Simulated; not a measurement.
# As4K4Pd2, r2SCAN: a self-consistent calculation at fixed positions

Program: an electronic-structure code (development build), plane waves with its own PAW datasets. The cell is a known structure type with other elements put in, at an estimated volume. It was generated, and needn't be a real material.

## Input

Lengths are in Å, energies in eV and positions fractional. Keys for the starting density, mixing and convergence are left out.

```yaml
crystal:
  lattice:
    - [6.441922, 0.0, 0.0]
    - [3.220961, -7.044047, 0.0]
    - [0.0, 0.0, -5.980699]
  atoms:
    - { symbol: As, position: [0.2822, 0.7764, 0.75] }
    - { symbol: As, position: [0.7178, 0.2236, 0.25] }
    - { symbol: As, position: [0.0586, 0.2236, 0.25] }
    - { symbol: As, position: [0.9414, 0.7764, 0.75] }
    - { symbol: K, position: [0.4194, 0.1612, 0.75] }
    - { symbol: K, position: [0.5806, 0.8388, 0.25] }
    - { symbol: Pd, position: [0.0, 0.0, 0.0] }
    - { symbol: Pd, position: [0.0, 0.0, 0.5] }
    - { symbol: K, position: [0.7118, 0.5764, 0.75] }
    - { symbol: K, position: [0.2882, 0.4236, 0.25] }
kpoints:
  mp_grid: { grid: [3, 3, 3], shift: [0.0, 0.0, 0.0] }
magnetization:
  spin_polarized: false
scf:
  occupations: { method: tetrahedron }
  lower_state_search: "off"
hamiltonian:
  pseudopotentials: { kind: paw }
  xc: r2scan
basis:
  ecutwfc: 500
```

## Result

- Free energy: -39601.1072 eV per cell, -3960.1107 eV per atom (its zero depends on the PAW datasets)
- Valence electrons: 132
- k-points at the start of the run: 8
- Spin: not polarised

Electrons near each atom are the smooth valence density's integral over a sphere (radii in Å: As 1.40, K 1.40, Pd 1.40). The spheres may overlap, only waves up to 11 Å⁻¹ are summed, and the values aren't ionic charges.

| Atom | Electrons |
|---|---|
| As 1 | 14.52 |
| As 2 | 14.52 |
| As 3 | 14.52 |
| As 4 | 14.52 |
| K 5 | 7.82 |
| K 6 | 7.82 |
| Pd 7 | 17.56 |
| Pd 8 | 17.56 |
| K 9 | 8.07 |
| K 10 | 8.07 |

Long-wave Fourier components of the smooth valence density, as its integral over the cell times exp(-iG·r), in electrons:

| h k l | d, Å | Re | Im |
|---|---|---|---|
| 0 1 0 | 7.044 | 36.8 | 0.00 |
| 1 0 0 | 5.859 | 35.2 | 0.00 |
| 1 1 0 | 5.859 | 35.2 | 0.00 |
| 0 1 1 | 4.559 | -44.1 | 0.00 |
| 0 1 -1 | 4.559 | 44.1 | 0.00 |
| 1 0 1 | 4.185 | 8.57 | 0.00 |
| 1 0 -1 | 4.185 | -8.57 | 0.00 |
| 1 1 1 | 4.185 | -8.57 | 0.00 |
| 1 1 -1 | 4.185 | 8.57 | 0.00 |
| 1 2 0 | 3.795 | 23.1 | 0.00 |
| 1 -1 0 | 3.795 | 23.1 | 0.00 |
| 0 2 0 | 3.522 | -14.4 | 0.00 |
| 2 1 0 | 3.221 | 22.4 | 0.00 |
| 1 2 1 | 3.204 | -35.7 | 0.00 |

This state isn't known to be the ground state.
